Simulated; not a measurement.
# Bi2LaSi2, a composed functional: a self-consistent calculation at fixed positions

Program: an electronic-structure code (development build), plane waves with its own PAW datasets. The cell is a known structure type with other elements put in, then strained and with its atoms displaced. It was generated, and needn't be a real material.

## Input

Lengths are in Å, energies in eV and positions fractional. Keys for the starting density, mixing and convergence are left out.

```yaml
crystal:
  lattice:
    - [0.008196, 4.76772, -0.057615]
    - [4.772251, 0.008196, 0.008545]
    - [2.379259, 2.46189, -6.034704]
  atoms:
    - { symbol: Bi, position: [0.820997, 0.291616, 0.495229] }
    - { symbol: Bi, position: [0.218498, 0.716821, 0.494219] }
    - { symbol: La, position: [0.979079, 0.014613, 0.998983] }
    - { symbol: Si, position: [0.324907, 0.360568, 0.273932] }
    - { symbol: Si, position: [0.592327, 0.648723, 0.775304] }
kpoints:
  mp_grid: { grid: [3, 2, 2], shift: [0, 0, 0] }
magnetization:
  spin_polarized: false
scf:
  occupations: { method: gaussian, width: 0.0675 }
hamiltonian:
  pseudopotentials: { kind: paw }
  xc:
    exchange: pbe
    correlation: pbe
    exx: { coeff: 0.197, omega: 0.219 }
basis:
  ecutwfc: 420
```

## Result

The hybrid ran on the mesh above. Its free energy and density were then corrected to a 4×4×3 mesh, by adding the change that a PBE run showed between the two meshes.

- Free energy: -32321.7634 eV per cell, -6464.3527 eV per atom (its zero depends on the PAW datasets)
- Valence electrons: 49
- k-points at the start of the run: 8
- Spin: not polarised

Electrons near each atom are the smooth valence density's integral over a sphere (radii in Å: Bi 1.40, La 1.40, Si 1.40). The spheres may overlap, only waves up to 11 Å⁻¹ are summed, and the values aren't ionic charges.

| Atom | Electrons |
|---|---|
| Bi 1 | 13.14 |
| Bi 2 | 13.01 |
| La 3 | 8.05 |
| Si 4 | 3.49 |
| Si 5 | 3.04 |

Long-wave Fourier components of the smooth valence density, as its integral over the cell times exp(-iG·r), in electrons:

| h k l | d, Å | Re | Im |
|---|---|---|---|
| 0 0 1 | 6.009 | -16.7 | -0.77 |
| 1 0 1 | 4.468 | -3.94 | 1.16 |
| 0 1 0 | 4.441 | -1.45 | -0.39 |
| 0 1 1 | 4.430 | 7.97 | 0.15 |
| 1 0 0 | 4.394 | 10.2 | -0.74 |
| 1 1 1 | 3.378 | -7.53 | 2.20 |
| 1 -1 0 | 3.367 | -10.3 | 3.55 |
| 1 0 2 | 3.104 | 10.9 | 0.25 |
| 0 1 -1 | 3.074 | 9.58 | -0.39 |
| 0 1 2 | 3.063 | 1.46 | -0.95 |
| 1 0 -1 | 3.030 | 0.51 | 1.95 |
| 0 0 2 | 3.004 | 17.7 | 1.81 |
| 1 1 2 | 2.963 | 17.3 | -1.01 |
| 1 -1 1 | 2.962 | 19.1 | -0.19 |

This state isn't known to be the ground state.
